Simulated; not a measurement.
# RuNiLiO6Ag3, PBE: a self-consistent calculation at fixed positions

Program: an electronic-structure code (development build), plane waves with its own PAW datasets. The cell is a crystal's, with a point defect. It was generated, and needn't be a real material.

## Input

Lengths are in Å, energies in eV and positions fractional. Keys for the starting density, mixing and convergence are left out.

```yaml
crystal:
  lattice:
    - [2.64929, 4.45594, 0.060829]
    - [2.595137, -4.424619, 0.048243]
    - [1.643019, 0.001844, -6.188055]
  atoms:
    - { symbol: Ru, position: [0.333757, 0.652464, 0.992764] }
    - { symbol: Ni, position: [0.664208, 0.320399, 0.006491] }
    - { symbol: Li, position: [0.992724, 0.997757, 0.996226] }
    - { symbol: O, position: [0.390729, 0.387401, 0.859932] }
    - { symbol: O, position: [0.600652, 0.593207, 0.155425] }
    - { symbol: O, position: [0.713931, 0.077835, 0.831866] }
    - { symbol: O, position: [0.925711, 0.276425, 0.168872] }
    - { symbol: O, position: [0.274395, 0.922964, 0.161469] }
    - { symbol: O, position: [0.066799, 0.718233, 0.835945] }
    - { symbol: Ag, position: [0.837584, 0.185478, 0.511545] }
    - { symbol: Ag, position: [0.176764, 0.824957, 0.495017] }
    - { symbol: Ag, position: [0.493818, 0.48638, 0.506931] }
kpoints:
  mp_grid: { grid: [4, 4, 3], shift: [0.0, 0.5, 0.0] }
magnetization:
  spin_polarized: true
scf:
  occupations: { method: fermi_dirac }
hamiltonian:
  pseudopotentials: { kind: paw }
  xc: pbe
total_charge: 1
basis:
  ecutwfc: 420
```

## Result

- Free energy: -38104.1087 eV per cell, -3175.3424 eV per atom (its zero depends on the PAW datasets)
- Energy extrapolated to zero smearing: -38104.0363 eV per cell
- Valence electrons: 129
- k-points at the start of the run: 24
- Spin: collinear
- Total spin moment of the cell: about 2.4 μB

Electrons near each atom are the smooth valence density's integral over a sphere (radii in Å: Ru 1.40, Ni 1.38, Li 1.40, O 0.95, Ag 1.40). The spheres may overlap, only waves up to 11 Å⁻¹ are summed, and the values aren't ionic charges. The spin moments are the program's own, from other spheres that don't overlap.

| Atom | Electrons | Spin moment, μB |
|---|---|---|
| Ru 1 | 15.80 | 1.02 |
| Ni 2 | 18.36 | 0.12 |
| Li 3 | 3.60 | 0.01 |
| O 4 | 5.70 | 0.13 |
| O 5 | 5.61 | 0.12 |
| O 6 | 5.63 | 0.05 |
| O 7 | 5.58 | 0.06 |
| O 8 | 5.59 | 0.08 |
| O 9 | 5.59 | 0.10 |
| Ag 10 | 18.08 | 0.02 |
| Ag 11 | 18.02 | 0.01 |
| Ag 12 | 17.91 | 0.01 |

Long-wave Fourier components of the smooth valence density, as its integral over the cell times exp(-iG·r), in electrons:

| h k l | d, Å | Re | Im |
|---|---|---|---|
| 0 0 1 | 6.221 | 0.00 | 1.13 |
| 1 0 0 | 4.444 | -13.0 | 1.47 |
| 1 -1 0 | 4.440 | -16.3 | -2.85 |
| 0 1 0 | 4.397 | -14.5 | -6.27 |
| 1 0 1 | 4.028 | -12.1 | 3.57 |
| 0 1 1 | 3.998 | -8.94 | -2.66 |
| 1 -1 -1 | 3.618 | -6.23 | -2.11 |
| 1 -1 1 | 3.610 | -10.0 | -2.27 |
| 1 0 -1 | 3.309 | -10.7 | 4.05 |
| 0 1 -1 | 3.287 | -9.50 | -3.19 |
| 0 0 2 | 3.110 | 52.4 | -2.14 |
| 1 0 2 | 2.836 | -6.32 | 2.15 |
| 0 1 2 | 2.828 | -14.4 | -5.09 |
| 1 1 1 | 2.582 | -26.6 | 2.56 |

This state isn't known to be the ground state.
